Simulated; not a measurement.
# Ba6Zn6F24, r2SCAN: a self-consistent calculation at fixed positions

Program: an electronic-structure code (development build), plane waves with its own PAW datasets. The cell is a slab in vacuum. It was generated, and needn't be a real material.

## Input

Lengths are in Å, energies in eV and positions fractional. Keys for the starting density, mixing and convergence are left out.

```yaml
crystal:
  lattice:
    - [7.37741, 0.0, 0.0]
    - [3.458259, -9.083335, 0.0]
    - [0.0, 0.0, 18.813523]
  atoms:
    - { symbol: Ba, position: [0.953325, 0.450877, 0.112991] }
    - { symbol: Ba, position: [0.481058, 0.685091, 0.277496] }
    - { symbol: Ba, position: [0.026419, 0.913491, 0.417465] }
    - { symbol: Ba, position: [0.259037, 0.747551, 0.016765] }
    - { symbol: Ba, position: [0.818606, 0.973818, 0.169735] }
    - { symbol: Ba, position: [0.398892, 0.187988, 0.329605] }
    - { symbol: Zn, position: [0.405668, 0.386097, 0.142804] }
    - { symbol: Zn, position: [0.985261, 0.641512, 0.283891] }
    - { symbol: Zn, position: [0.531036, 0.865409, 0.432408] }
    - { symbol: Zn, position: [0.249864, 0.050164, 0.133273] }
    - { symbol: Zn, position: [0.817932, 0.26508, 0.301401] }
    - { symbol: Zn, position: [0.381566, 0.483861, 0.446253] }
    - { symbol: F, position: [0.241375, 0.459682, 0.053454] }
    - { symbol: F, position: [0.820426, 0.701681, 0.206102] }
    - { symbol: F, position: [0.360152, 0.932218, 0.361044] }
    - { symbol: F, position: [0.68141, 0.607852, 0.006006] }
    - { symbol: F, position: [0.259197, 0.802847, 0.164386] }
    - { symbol: F, position: [0.78202, 0.053465, 0.312803] }
    - { symbol: F, position: [0.514777, 0.562317, 0.139979] }
    - { symbol: F, position: [0.07566, 0.768375, 0.296661] }
    - { symbol: F, position: [0.657931, 0.989899, 0.435396] }
    - { symbol: F, position: [0.919471, 0.75086, 0.070173] }
    - { symbol: F, position: [0.466666, 0.995647, 0.214097] }
    - { symbol: F, position: [0.027889, 0.214922, 0.362885] }
    - { symbol: F, position: [0.301307, 0.225449, 0.114299] }
    - { symbol: F, position: [0.832976, 0.462254, 0.268318] }
    - { symbol: F, position: [0.432852, 0.659056, 0.40735] }
    - { symbol: F, position: [0.028854, 0.046348, 0.059406] }
    - { symbol: F, position: [0.610806, 0.264594, 0.209759] }
    - { symbol: F, position: [0.187585, 0.468262, 0.367823] }
    - { symbol: F, position: [0.637357, 0.254997, 0.055602] }
    - { symbol: F, position: [0.212132, 0.469235, 0.214252] }
    - { symbol: F, position: [0.789088, 0.691423, 0.356988] }
    - { symbol: F, position: [0.458868, 0.910543, 0.062792] }
    - { symbol: F, position: [0.031769, 0.142851, 0.220786] }
    - { symbol: F, position: [0.552293, 0.403607, 0.354709] }
kpoints:
  mp_grid: { grid: [3, 2, 1], shift: [0.0, 0.5, 0.0] }
magnetization:
  spin_polarized: false
scf:
  occupations: { method: fermi_dirac, width: 0.0395 }
  lower_state_search: "off"
hamiltonian:
  pseudopotentials: { kind: paw }
  xc: r2scan
basis:
  ecutwfc: 500
```

## Result

- Free energy: -75207.6070 eV per cell, -2089.1002 eV per atom (its zero depends on the PAW datasets)
- Energy extrapolated to zero smearing: -75207.5230 eV per cell
- Valence electrons: 300
- k-points at the start of the run: 3
- Spin: not polarised

Electrons near each atom are the smooth valence density's integral over a sphere (radii in Å: Ba 1.40, Zn 1.40, F 0.96). The spheres may overlap, only waves up to 11 Å⁻¹ are summed, and the values aren't ionic charges.

| Atom | Electrons |
|---|---|
| Ba 1 | 7.31 |
| Ba 2 | 7.32 |
| Ba 3 | 7.28 |
| Ba 4 | 7.26 |
| Ba 5 | 7.29 |
| Ba 6 | 7.29 |
| Zn 7 | 11.46 |
| Zn 8 | 12.66 |
| Zn 9 | 11.81 |
| Zn 10 | 11.18 |
| Zn 11 | 11.34 |
| Zn 12 | 11.03 |
| F 13 | 6.73 |
| F 14 | 6.76 |
| F 15 | 6.78 |
| F 16 | 6.56 |
| F 17 | 6.67 |
| F 18 | 6.72 |
| F 19 | 6.67 |
| F 20 | 6.89 |
| F 21 | 6.77 |
| F 22 | 6.65 |
| F 23 | 6.71 |
| F 24 | 6.74 |
| F 25 | 6.76 |
| F 26 | 6.71 |
| F 27 | 6.71 |
| F 28 | 6.66 |
| F 29 | 6.72 |
| F 30 | 6.68 |
| F 31 | 6.53 |
| F 32 | 6.73 |
| F 33 | 6.72 |
| F 34 | 6.65 |
| F 35 | 6.69 |
| F 36 | 6.71 |

Long-wave Fourier components of the smooth valence density, as its integral over the cell times exp(-iG·r), in electrons:

| h k l | d, Å | Re | Im |
|---|---|---|---|
| 0 0 1 | 18.814 | 15.3 | -205 |
| 0 0 2 | 9.407 | -28.6 | 0.73 |
| 0 1 0 | 9.083 | -7.32 | 11.7 |
| 0 1 1 | 8.180 | -6.64 | -2.33 |
| 0 1 -1 | 8.180 | -2.00 | -12.8 |
| 1 0 0 | 6.895 | -18.5 | -14.2 |
| 1 1 0 | 6.774 | 5.86 | 8.53 |
| 0 1 2 | 6.534 | -9.99 | 15.8 |
| 0 1 -2 | 6.534 | 21.2 | 20.3 |
| 1 0 1 | 6.474 | 5.62 | -10.8 |
| 1 0 -1 | 6.474 | 14.1 | -14.8 |
| 1 1 1 | 6.373 | 6.28 | -5.82 |
| 1 1 -1 | 6.373 | -7.58 | -5.18 |
| 0 0 3 | 6.271 | 19.9 | -55.2 |

This state isn't known to be the ground state.
